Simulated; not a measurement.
# Tb2P2O8, r2SCAN: a self-consistent calculation at fixed positions

Program: an electronic-structure code (development build), plane waves with its own PAW datasets. The cell is strained, with displaced atoms. It was generated, and needn't be a real material.

## Input

Lengths are in Å, energies in eV and positions fractional. Keys for the starting density, mixing and convergence are left out.

```yaml
crystal:
  lattice:
    - [-3.591629, 3.591685, 3.125831]
    - [3.595873, -3.535331, 3.066172]
    - [3.563481, 3.507182, -3.061314]
  atoms:
    - { symbol: Tb, position: [0.994066, 0.98967, 0.984739] }
    - { symbol: Tb, position: [0.745878, 0.252521, 0.490606] }
    - { symbol: P, position: [0.510975, 0.482132, 0.988635] }
    - { symbol: P, position: [0.245533, 0.747555, 0.517699] }
    - { symbol: O, position: [0.556088, 0.356384, 0.196812] }
    - { symbol: O, position: [0.107942, 0.430086, 0.326821] }
    - { symbol: O, position: [0.16761, 0.343707, 0.821755] }
    - { symbol: O, position: [0.093964, 0.751124, 0.68538] }
    - { symbol: O, position: [0.258914, 0.929006, 0.354697] }
    - { symbol: O, position: [0.689221, 0.51302, 0.821676] }
    - { symbol: O, position: [0.563395, 0.900377, 0.670823] }
    - { symbol: O, position: [0.672099, 0.839161, 0.173944] }
kpoints:
  mp_grid: { grid: [4, 4, 4], shift: [0.0, 0.0, 0.5] }
magnetization:
  spin_polarized: false
scf:
  occupations: { method: fermi_dirac }
  lower_state_search: standard
hamiltonian:
  pseudopotentials: { kind: paw }
  xc: r2scan
basis:
  ecutwfc: 500
```

## Result

- Free energy: -25985.0619 eV per cell, -2165.4218 eV per atom (its zero depends on the PAW datasets)
- Energy extrapolated to zero smearing: -25985.0612 eV per cell
- Valence electrons: 96
- k-points at the start of the run: 32
- Spin: not polarised

Electrons near each atom are the smooth valence density's integral over a sphere (radii in Å: Tb 1.40, P 1.39, O 0.95). The spheres may overlap, only waves up to 11 Å⁻¹ are summed, and the values aren't ionic charges.

| Atom | Electrons |
|---|---|
| Tb 1 | 16.63 |
| Tb 2 | 16.72 |
| P 3 | 7.70 |
| P 4 | 9.65 |
| O 5 | 5.87 |
| O 6 | 5.89 |
| O 7 | 5.79 |
| O 8 | 5.98 |
| O 9 | 5.87 |
| O 10 | 5.87 |
| O 11 | 5.96 |
| O 12 | 5.76 |

Long-wave Fourier components of the smooth valence density, as its integral over the cell times exp(-iG·r), in electrons:

| h k l | d, Å | Re | Im |
|---|---|---|---|
| 1 -1 0 | 5.061 | -1.70 | -1.76 |
| 0 0 1 | 5.021 | -1.72 | 1.51 |
| 1 0 0 | 4.708 | 8.04 | 9.83 |
| 0 1 0 | 4.686 | 7.15 | -6.21 |
| 1 0 -1 | 4.680 | 7.95 | -8.14 |
| 0 1 -1 | 4.624 | 11.2 | 8.81 |
| 1 -1 -1 | 3.580 | 38.1 | -0.77 |
| 1 -1 1 | 3.549 | 37.9 | 1.77 |
| 1 1 -1 | 3.096 | -1.34 | 2.20 |
| 2 -1 -1 | 2.855 | 2.11 | 2.41 |
| 2 -1 0 | 2.854 | 7.51 | -0.84 |
| 0 1 1 | 2.844 | 0.61 | 5.22 |
| 1 0 1 | 2.841 | 7.19 | 1.33 |
| 1 -2 0 | 2.839 | 3.87 | -3.63 |

This state isn't known to be the ground state.
